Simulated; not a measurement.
# B2CTbNi2, PBE +U: a self-consistent calculation at fixed positions

Program: an electronic-structure code (development build), plane waves with its own PAW datasets. The cell is a crystal's, with a point defect. It was generated, and needn't be a real material.

## Input

Lengths are in Å, energies in eV and positions fractional. Keys for the starting density, mixing and convergence are left out.

```yaml
crystal:
  lattice:
    - [0.006877, 3.506204, -0.02509]
    - [3.447666, 0.006877, 0.027606]
    - [1.686619, 1.793488, -5.279508]
  atoms:
    - { symbol: B, position: [0.004666, 0.993478, 0.000366] }
    - { symbol: C, position: [0.14924, 0.135566, 0.71611] }
    - { symbol: B, position: [0.865166, 0.845259, 0.286482] }
    - { symbol: Tb, position: [0.507759, 0.502925, 0.004321] }
    - { symbol: Ni, position: [0.756757, 0.245496, 0.513955] }
    - { symbol: Ni, position: [0.249331, 0.751172, 0.490378] }
kpoints:
  mp_grid: { grid: [5, 6, 4], shift: [0.0, 0.5, 0.5] }
magnetization:
  spin_polarized: true
scf:
  occupations: { method: methfessel_paxton, width: 0.0226 }
hamiltonian:
  pseudopotentials: { kind: paw }
  xc: pbe
  hubbard:
    projectors: all-electron-ortho-atomic
    sites:
      - { species: Ni, l: d, u_eff: 6.77 }
      - { species: Tb, l: f, u_eff: 7.08 }
basis:
  ecutwfc: 420
```

## Result

- Free energy: -22179.7954 eV per cell, -3696.6326 eV per atom (its zero depends on the PAW datasets)
- Energy extrapolated to zero smearing: -22179.7953 eV per cell
- Valence electrons: 65
- k-points at the start of the run: 60
- Spin: collinear
- Total spin moment of the cell: about 8.0 μB

Electrons near each atom are the smooth valence density's integral over a sphere (radii in Å: B 1.15, C 1.06, Tb 1.40, Ni 1.38). The spheres may overlap, only waves up to 11 Å⁻¹ are summed, and the values aren't ionic charges. The spin moments are the program's own, from other spheres that don't overlap.

| Atom | Electrons | Spin moment, μB |
|---|---|---|
| B 1 | 3.78 | 0.01 |
| C 2 | 4.00 | -0.01 |
| B 3 | 3.36 | -0.02 |
| Tb 4 | 16.94 | 5.98 |
| Ni 5 | 18.23 | 0.84 |
| Ni 6 | 18.22 | 0.84 |

Long-wave Fourier components of the smooth valence density, as its integral over the cell times exp(-iG·r), in electrons:

| h k l | d, Å | Re | Im |
|---|---|---|---|
| 0 0 1 | 5.280 | -15.6 | 0.94 |
| 1 0 1 | 3.341 | -10.8 | 1.54 |
| 1 0 0 | 3.313 | -7.35 | -0.29 |
| 0 1 0 | 3.292 | -7.51 | -0.25 |
| 0 1 1 | 3.262 | -6.33 | 1.46 |
| 0 0 2 | 2.640 | 33.7 | -1.65 |
| 1 0 2 | 2.502 | -7.00 | 1.32 |
| 0 1 -1 | 2.482 | -13.5 | -0.61 |
| 1 0 -1 | 2.466 | -9.88 | -0.09 |
| 1 1 1 | 2.463 | -11.0 | -0.33 |
| 1 -1 0 | 2.453 | -11.1 | 0.07 |
| 0 1 2 | 2.444 | -14.1 | 1.04 |
| 1 -1 1 | 2.243 | 31.9 | -0.71 |
| 1 1 0 | 2.233 | 31.9 | -1.55 |

This state isn't known to be the ground state. An open f shell has many self-consistent states, and a run often ends in a higher one.
